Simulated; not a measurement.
# WOBr4, a composed functional: a self-consistent calculation at fixed positions

Program: an electronic-structure code (development build), plane waves with its own PAW datasets. The cell is a known structure type with other elements put in, at an estimated volume. It was generated, and needn't be a real material.

## Input

Lengths are in Å, energies in eV and positions fractional. Keys for the starting density, mixing and convergence are left out.

```yaml
crystal:
  lattice:
    - [0.0, 0.0, 4.210664]
    - [4.46889, -4.46889, 2.105332]
    - [4.46889, 4.46889, -2.105332]
  atoms:
    - { symbol: W, position: [0.0, 0.0, 0.0] }
    - { symbol: O, position: [0.545, 0.0, 0.0] }
    - { symbol: Br, position: [0.3373, 0.8085, 0.3253] }
    - { symbol: Br, position: [0.1458, 0.6747, 0.8085] }
    - { symbol: Br, position: [0.8205, 0.1915, 0.6747] }
    - { symbol: Br, position: [0.012, 0.3253, 0.1915] }
kpoints:
  mp_grid: { grid: [3, 2, 2], shift: [0, 0, 0] }
magnetization:
  spin_polarized: false
scf:
  occupations: { method: fermi_dirac }
hamiltonian:
  pseudopotentials: { kind: paw }
  xc:
    exchange: pbe
    correlation: pbe
    exx: { coeff: 0.316, omega: 0.234 }
basis:
  ecutwfc: 420
```

## Result

The hybrid ran on the mesh above. Its free energy and density were then corrected to a 5×3×3 mesh, by adding the change that a PBE run showed between the two meshes.

- Free energy: -22096.9080 eV per cell, -3682.8180 eV per atom (its zero depends on the PAW datasets)
- Valence electrons: 48
- k-points at the start of the run: 8
- Spin: not polarised

Electrons near each atom are the smooth valence density's integral over a sphere (radii in Å: W 1.40, O 0.95, Br 1.40). The spheres may overlap, only waves up to 11 Å⁻¹ are summed, and the values aren't ionic charges.

| Atom | Electrons |
|---|---|
| W 1 | 12.42 |
| O 2 | 5.63 |
| Br 3 | 6.14 |
| Br 4 | 6.14 |
| Br 5 | 6.14 |
| Br 6 | 6.14 |

Long-wave Fourier components of the smooth valence density, as its integral over the cell times exp(-iG·r), in electrons:

| h k l | d, Å | Re | Im |
|---|---|---|---|
| 0 0 1 | 6.320 | 16.2 | 0.00 |
| 0 1 0 | 6.320 | 16.2 | 0.00 |
| 0 1 1 | 4.469 | 11.9 | 0.00 |
| 0 1 -1 | 4.469 | 11.9 | 0.00 |
| 1 0 0 | 3.809 | 10.1 | -1.85 |
| 1 0 -1 | 3.809 | 10.1 | -1.85 |
| 1 1 0 | 3.809 | 10.1 | -1.85 |
| 1 1 -1 | 3.809 | 10.1 | -1.85 |
| 0 0 2 | 3.160 | 3.65 | 0.00 |
| 0 2 0 | 3.160 | 3.65 | 0.00 |
| 1 0 1 | 2.899 | 1.82 | 1.69 |
| 1 1 -2 | 2.899 | 1.82 | 1.69 |
| 1 2 0 | 2.899 | 1.82 | 1.69 |
| 1 -1 0 | 2.899 | -5.33 | 5.53 |

This state isn't known to be the ground state.
